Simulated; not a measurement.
# Bi2Ge2O8, a composed functional: a self-consistent calculation at fixed positions

Program: an electronic-structure code (development build), plane waves with its own PAW datasets. The cell is a known structure type with other elements put in, at an estimated volume. It was generated, and needn't be a real material.

## Input

Lengths are in Å, energies in eV and positions fractional. Keys for the starting density, mixing and convergence are left out.

```yaml
crystal:
  lattice:
    - [0.0, 5.034347, 0.0]
    - [5.034347, 0.0, 0.0]
    - [2.517173, 2.517173, -5.797427]
  atoms:
    - { symbol: Bi, position: [0.5, 0.5, 0.0] }
    - { symbol: Bi, position: [0.25, 0.75, 0.5] }
    - { symbol: Ge, position: [0.0, 0.0, 0.0] }
    - { symbol: Ge, position: [0.75, 0.25, 0.5] }
    - { symbol: O, position: [0.229, 0.293, 0.84] }
    - { symbol: O, position: [0.043, 0.181, 0.34] }
    - { symbol: O, position: [0.931, 0.867, 0.84] }
    - { symbol: O, position: [0.617, 0.479, 0.34] }
    - { symbol: O, position: [0.521, 0.957, 0.66] }
    - { symbol: O, position: [0.707, 0.069, 0.16] }
    - { symbol: O, position: [0.819, 0.383, 0.66] }
    - { symbol: O, position: [0.133, 0.771, 0.16] }
kpoints:
  mp_grid: { grid: [4, 4, 3], shift: [0.0, 0.0, 0.0] }
magnetization:
  spin_polarized: false
scf:
  occupations: { method: fermi_dirac, width: 0.0124 }
  lower_state_search: "off"
hamiltonian:
  pseudopotentials: { kind: paw }
  xc: { exchange: rpw86, correlation: lda }
basis:
  ecutwfc: 420
```

## Result

- Free energy: -38521.3682 eV per cell, -3210.1140 eV per atom (its zero depends on the PAW datasets)
- Energy extrapolated to zero smearing: -38521.3649 eV per cell
- Valence electrons: 106
- k-points at the start of the run: 26
- Spin: not polarised

Electrons near each atom are the smooth valence density's integral over a sphere (radii in Å: Bi 1.40, Ge 1.40, O 0.95). The spheres may overlap, only waves up to 11 Å⁻¹ are summed, and the values aren't ionic charges.

| Atom | Electrons |
|---|---|
| Bi 1 | 12.41 |
| Bi 2 | 12.41 |
| Ge 3 | 17.25 |
| Ge 4 | 17.25 |
| O 5 | 5.87 |
| O 6 | 5.87 |
| O 7 | 5.87 |
| O 8 | 5.87 |
| O 9 | 5.87 |
| O 10 | 5.87 |
| O 11 | 5.87 |
| O 12 | 5.87 |

Long-wave Fourier components of the smooth valence density, as its integral over the cell times exp(-iG·r), in electrons:

| h k l | d, Å | Re | Im |
|---|---|---|---|
| 0 1 0 | 4.618 | 6.53 | -6.53 |
| 0 1 1 | 4.618 | 6.53 | 6.53 |
| 1 0 0 | 4.618 | 6.53 | 6.53 |
| 1 0 1 | 4.618 | 6.53 | -6.53 |
| 0 1 2 | 3.066 | 5.43 | -5.43 |
| 0 1 -1 | 3.066 | 5.43 | 5.43 |
| 1 0 2 | 3.066 | 5.43 | 5.43 |
| 1 0 -1 | 3.066 | 5.43 | -5.43 |
| 1 1 0 | 3.034 | 37.5 | 0.00 |
| 1 1 2 | 3.034 | 37.5 | 0.00 |
| 1 -1 1 | 3.034 | 37.5 | 0.00 |
| 1 -1 -1 | 3.034 | 37.5 | 0.00 |
| 0 0 2 | 2.899 | 18.6 | 0.00 |
| 0 2 1 | 2.517 | 11.0 | 0.00 |

This state isn't known to be the ground state.
